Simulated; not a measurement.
# Hf2Ge2Te8In, a composed functional: a self-consistent calculation at fixed positions

Program: an electronic-structure code (development build), plane waves with its own PAW datasets. The cell is a crystal's, with a point defect. It was generated, and needn't be a real material.

## Input

Lengths are in Å, energies in eV and positions fractional. Keys for the starting density, mixing and convergence are left out.

```yaml
crystal:
  lattice:
    - [3.984648, 0.026086, -0.019004]
    - [1.940036, -7.990705, 0.139815]
    - [0.052401, 0.205413, -11.057923]
  atoms:
    - { symbol: Hf, position: [0.611808, 0.700859, 0.789449] }
    - { symbol: Hf, position: [0.372214, 0.310027, 0.257906] }
    - { symbol: Ge, position: [0.203638, 0.576396, 0.451654] }
    - { symbol: Ge, position: [0.781879, 0.440957, 0.959921] }
    - { symbol: Te, position: [0.021171, 0.942452, 0.760596] }
    - { symbol: Te, position: [0.060967, 0.036874, 0.239773] }
    - { symbol: Te, position: [0.123681, 0.814733, 0.965085] }
    - { symbol: Te, position: [0.96109, 0.203816, 0.467806] }
    - { symbol: Te, position: [0.241764, 0.471562, 0.704332] }
    - { symbol: Te, position: [0.67241, 0.55776, 0.195978] }
    - { symbol: Te, position: [0.345853, 0.235294, 0.009654] }
    - { symbol: Te, position: [0.658672, 0.776314, 0.511066] }
    - { symbol: In, position: [0.518316, 0.084181, 0.623834] }
kpoints:
  mp_grid: { grid: [5, 3, 2], shift: [0.0, 0.5, 0.0] }
magnetization:
  spin_polarized: false
scf:
  occupations: { method: gaussian, width: 0.2044 }
  lower_state_search: "off"
hamiltonian:
  pseudopotentials: { kind: paw }
  xc: { exchange: r2scan, correlation: pbe }
basis:
  ecutwfc: 500
```

## Result

- Free energy: -101634.8276 eV per cell, -7818.0637 eV per atom (its zero depends on the PAW datasets)
- Energy extrapolated to zero smearing: -101634.7662 eV per cell
- Valence electrons: 221
- k-points at the start of the run: 16
- Spin: not polarised

Electrons near each atom are the smooth valence density's integral over a sphere (radii in Å: Hf 1.40, Ge 1.40, Te 1.40, In 1.40). The spheres may overlap, only waves up to 11 Å⁻¹ are summed, and the values aren't ionic charges.

| Atom | Electrons |
|---|---|
| Hf 1 | 24.05 |
| Hf 2 | 23.88 |
| Ge 3 | 12.82 |
| Ge 4 | 12.86 |
| Te 5 | 14.50 |
| Te 6 | 14.13 |
| Te 7 | 14.30 |
| Te 8 | 14.20 |
| Te 9 | 14.21 |
| Te 10 | 14.22 |
| Te 11 | 14.22 |
| Te 12 | 14.27 |
| In 13 | 11.66 |

Long-wave Fourier components of the smooth valence density, as its integral over the cell times exp(-iG·r), in electrons:

| h k l | d, Å | Re | Im |
|---|---|---|---|
| 0 0 1 | 11.052 | -0.96 | 7.86 |
| 0 1 0 | 7.999 | -16.4 | -0.39 |
| 0 1 -1 | 6.597 | 37.7 | -6.92 |
| 0 1 1 | 6.369 | -51.8 | 9.00 |
| 0 0 2 | 5.526 | -18.8 | 6.99 |
| 0 1 -2 | 4.628 | 15.7 | 5.11 |
| 0 1 2 | 4.470 | -10.6 | -7.90 |
| 0 2 0 | 3.999 | -13.5 | -5.02 |
| 1 0 0 | 3.878 | -9.56 | -12.2 |
| 1 1 0 | 3.855 | -4.30 | -3.45 |
| 0 2 -1 | 3.806 | -1.59 | 19.7 |
| 0 2 1 | 3.717 | -3.04 | 24.7 |
| 0 0 3 | 3.684 | -8.65 | 9.63 |
| 1 0 1 | 3.680 | -15.7 | -1.18 |

This state isn't known to be the ground state.
